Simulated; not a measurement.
# TaO, a composed functional: a self-consistent calculation at fixed positions

Program: an electronic-structure code (development build), plane waves with its own PAW datasets. The cell matches entry 1538733 of the Crystallography Open Database, at 1.014 times its volume per atom.

## Input

Lengths are in Å, energies in eV and positions fractional. Keys for the starting density, mixing and convergence are left out.

```yaml
crystal:
  lattice:
    - [0.0, 2.20052, 2.20052]
    - [2.20052, 0.0, 2.20052]
    - [2.20052, 2.20052, 0.0]
  atoms:
    - { symbol: Ta, position: [0.0, 0.0, 0.0] }
    - { symbol: O, position: [0.5, 0.5, 0.5] }
kpoints:
  mp_grid: { grid: [7, 7, 7], shift: [0.0, 0.0, 0.0] }
magnetization:
  spin_polarized: false
scf:
  occupations: { method: cold, width: 0.0221 }
  lower_state_search: "off"
hamiltonian:
  pseudopotentials: { kind: paw }
  xc: { exchange: { rpw86: 0.56, b88: 0.44 }, correlation: pbesol }
basis:
  ecutwfc: 420
```

## Result

- Free energy: -10574.5374 eV per cell, -5287.2687 eV per atom (its zero depends on the PAW datasets)
- Energy extrapolated to zero smearing: -10574.5371 eV per cell
- Valence electrons: 19
- k-points at the start of the run: 20
- Spin: not polarised

Electrons near each atom are the smooth valence density's integral over a sphere (radii in Å: Ta 1.40, O 0.95). The spheres may overlap, only waves up to 11 Å⁻¹ are summed, and the values aren't ionic charges.

| Atom | Electrons |
|---|---|
| Ta 1 | 11.57 |
| O 2 | 5.86 |

Long-wave Fourier components of the smooth valence density, as its integral over the cell times exp(-iG·r), in electrons:

| h k l | d, Å | Re | Im |
|---|---|---|---|
| 0 0 1 | 2.541 | 1.41 | 0.00 |
| 0 1 0 | 2.541 | 1.41 | 0.00 |
| 1 0 0 | 2.541 | 1.41 | 0.00 |
| 1 1 1 | 2.541 | 1.41 | 0.00 |
| 0 1 1 | 2.200 | 7.54 | 0.00 |
| 1 0 1 | 2.200 | 7.54 | 0.00 |
| 1 1 0 | 2.200 | 7.54 | 0.00 |
| 0 1 -1 | 1.556 | 3.81 | 0.00 |
| 1 0 -1 | 1.556 | 3.81 | 0.00 |
| 1 1 2 | 1.556 | 3.81 | 0.00 |
| 1 2 1 | 1.556 | 3.81 | 0.00 |
| 1 -1 0 | 1.556 | 3.81 | 0.00 |
| 2 1 1 | 1.556 | 3.81 | 0.00 |
| 0 1 2 | 1.327 | -0.51 | 0.00 |

This state isn't known to be the ground state.
